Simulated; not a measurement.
# LaHg, PBEsol: a self-consistent calculation at fixed positions

Program: an electronic-structure code (development build), plane waves with its own PAW datasets. The cell is a known structure type with other elements put in, at an estimated volume. It was generated, and needn't be a real material.

## Input

Lengths are in Å, energies in eV and positions fractional. Keys for the starting density, mixing and convergence are left out.

```yaml
crystal:
  lattice:
    - [3.757382, 0.0, 0.0]
    - [0.0, 3.757382, 0.0]
    - [0.0, 0.0, 3.757382]
  atoms:
    - { symbol: La, position: [0.5, 0.5, 0.5] }
    - { symbol: Hg, position: [0.0, 0.0, 0.0] }
kpoints:
  mp_grid: { grid: [5, 5, 5], shift: [0.5, 0.5, 0.5] }
magnetization:
  spin_polarized: false
scf:
  occupations: { method: fermi_dirac }
  lower_state_search: "off"
hamiltonian:
  pseudopotentials: { kind: paw }
  xc: pbesol
basis:
  ecutwfc: 420
```

## Result

- Free energy: -19830.3495 eV per cell, -9915.1747 eV per atom (its zero depends on the PAW datasets)
- Energy extrapolated to zero smearing: -19830.2942 eV per cell
- Valence electrons: 31
- k-points at the start of the run: 10
- Spin: not polarised

Electrons near each atom are the smooth valence density's integral over a sphere (radii in Å: La 1.40, Hg 1.40). The spheres may overlap, only waves up to 11 Å⁻¹ are summed, and the values aren't ionic charges.

| Atom | Electrons |
|---|---|
| La 1 | 8.27 |
| Hg 2 | 18.72 |

Long-wave Fourier components of the smooth valence density, as its integral over the cell times exp(-iG·r), in electrons:

| h k l | d, Å | Re | Im |
|---|---|---|---|
| 0 0 1 | 3.757 | 9.13 | 0.00 |
| 0 1 0 | 3.757 | 9.13 | 0.00 |
| 1 0 0 | 3.757 | 9.13 | 0.00 |
| 0 1 1 | 2.657 | 14.3 | 0.00 |
| 0 1 -1 | 2.657 | 14.3 | 0.00 |
| 1 0 1 | 2.657 | 14.3 | 0.00 |
| 1 0 -1 | 2.657 | 14.3 | 0.00 |
| 1 1 0 | 2.657 | 14.3 | 0.00 |
| 1 -1 0 | 2.657 | 14.3 | 0.00 |
| 1 1 1 | 2.169 | 6.73 | 0.00 |
| 1 1 -1 | 2.169 | 6.73 | 0.00 |
| 1 -1 1 | 2.169 | 6.73 | 0.00 |
| 1 -1 -1 | 2.169 | 6.73 | 0.00 |
| 0 0 2 | 1.879 | 8.03 | 0.00 |

This state isn't known to be the ground state.
